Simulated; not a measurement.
# Mg10Nd2Ni2, PBE: a self-consistent calculation at fixed positions

Program: an electronic-structure code (development build), plane waves with its own PAW datasets. The cell is a crystal's, with a point defect. It was generated, and needn't be a real material.

## Input

Lengths are in Å, energies in eV and positions fractional. Keys for the starting density, mixing and convergence are left out.

```yaml
crystal:
  lattice:
    - [4.382962, -0.037411, 0.036309]
    - [2.233164, -4.926254, -0.040617]
    - [-0.111729, -0.162318, -13.375618]
  atoms:
    - { symbol: Mg, position: [0.635301, 0.775362, 0.749803] }
    - { symbol: Nd, position: [0.402434, 0.20206, 0.249856] }
    - { symbol: Ni, position: [0.313694, 0.349181, 0.753191] }
    - { symbol: Ni, position: [0.710251, 0.625418, 0.248573] }
    - { symbol: Mg, position: [0.911883, 0.191605, 0.848212] }
    - { symbol: Mg, position: [0.097268, 0.785903, 0.362485] }
    - { symbol: Mg, position: [0.101712, 0.822192, 0.142382] }
    - { symbol: Mg, position: [0.87326, 0.211664, 0.637692] }
    - { symbol: Mg, position: [0.201784, 0.569013, 0.920881] }
    - { symbol: Nd, position: [0.810309, 0.406553, 0.418711] }
    - { symbol: Mg, position: [0.829146, 0.382075, 0.072824] }
    - { symbol: Mg, position: [0.220446, 0.545069, 0.576711] }
    - { symbol: Mg, position: [0.502034, 0.026144, 0.997281] }
    - { symbol: Mg, position: [0.512652, 0.981765, 0.49754] }
kpoints:
  mp_grid: { grid: [5, 4, 2], shift: [0.5, 0.5, 0.0] }
magnetization:
  spin_polarized: false
scf:
  occupations: { method: fermi_dirac }
  lower_state_search: "off"
hamiltonian:
  pseudopotentials: { kind: paw }
  xc: pbe
basis:
  ecutwfc: 420
```

## Result

- Free energy: -45576.0721 eV per cell, -3255.4337 eV per atom (its zero depends on the PAW datasets)
- Energy extrapolated to zero smearing: -45575.4422 eV per cell
- Valence electrons: 164
- k-points at the start of the run: 20
- Spin: not polarised

Electrons near each atom are the smooth valence density's integral over a sphere (radii in Å: Mg 1.40, Nd 1.40, Ni 1.38). The spheres may overlap, only waves up to 11 Å⁻¹ are summed, and the values aren't ionic charges.

| Atom | Electrons |
|---|---|
| Mg 1 | 8.81 |
| Nd 2 | 11.62 |
| Ni 3 | 17.52 |
| Ni 4 | 17.72 |
| Mg 5 | 9.04 |
| Mg 6 | 9.18 |
| Mg 7 | 9.02 |
| Mg 8 | 9.04 |
| Mg 9 | 9.01 |
| Nd 10 | 11.85 |
| Mg 11 | 9.02 |
| Mg 12 | 9.08 |
| Mg 13 | 8.93 |
| Mg 14 | 9.03 |

Long-wave Fourier components of the smooth valence density, as its integral over the cell times exp(-iG·r), in electrons:

| h k l | d, Å | Re | Im |
|---|---|---|---|
| 0 0 1 | 13.371 | -3.41 | -4.94 |
| 0 0 2 | 6.686 | -22.5 | 3.62 |
| 0 1 0 | 4.906 | -19.6 | -9.20 |
| 0 1 1 | 4.642 | 26.7 | -2.30 |
| 0 1 -1 | 4.570 | -20.2 | -1.06 |
| 0 0 3 | 4.457 | -1.77 | -1.35 |
| 1 1 0 | 4.027 | -13.6 | 1.86 |
| 0 1 2 | 4.002 | 11.9 | -1.97 |
| 1 0 0 | 3.975 | -1.85 | 2.63 |
| 0 1 -2 | 3.910 | 15.3 | 1.60 |
| 1 1 -1 | 3.862 | 17.7 | 1.37 |
| 1 1 1 | 3.850 | -17.5 | 0.26 |
| 1 0 -1 | 3.837 | -15.8 | -0.35 |
| 1 0 1 | 3.785 | 18.4 | -4.35 |

This state isn't known to be the ground state.
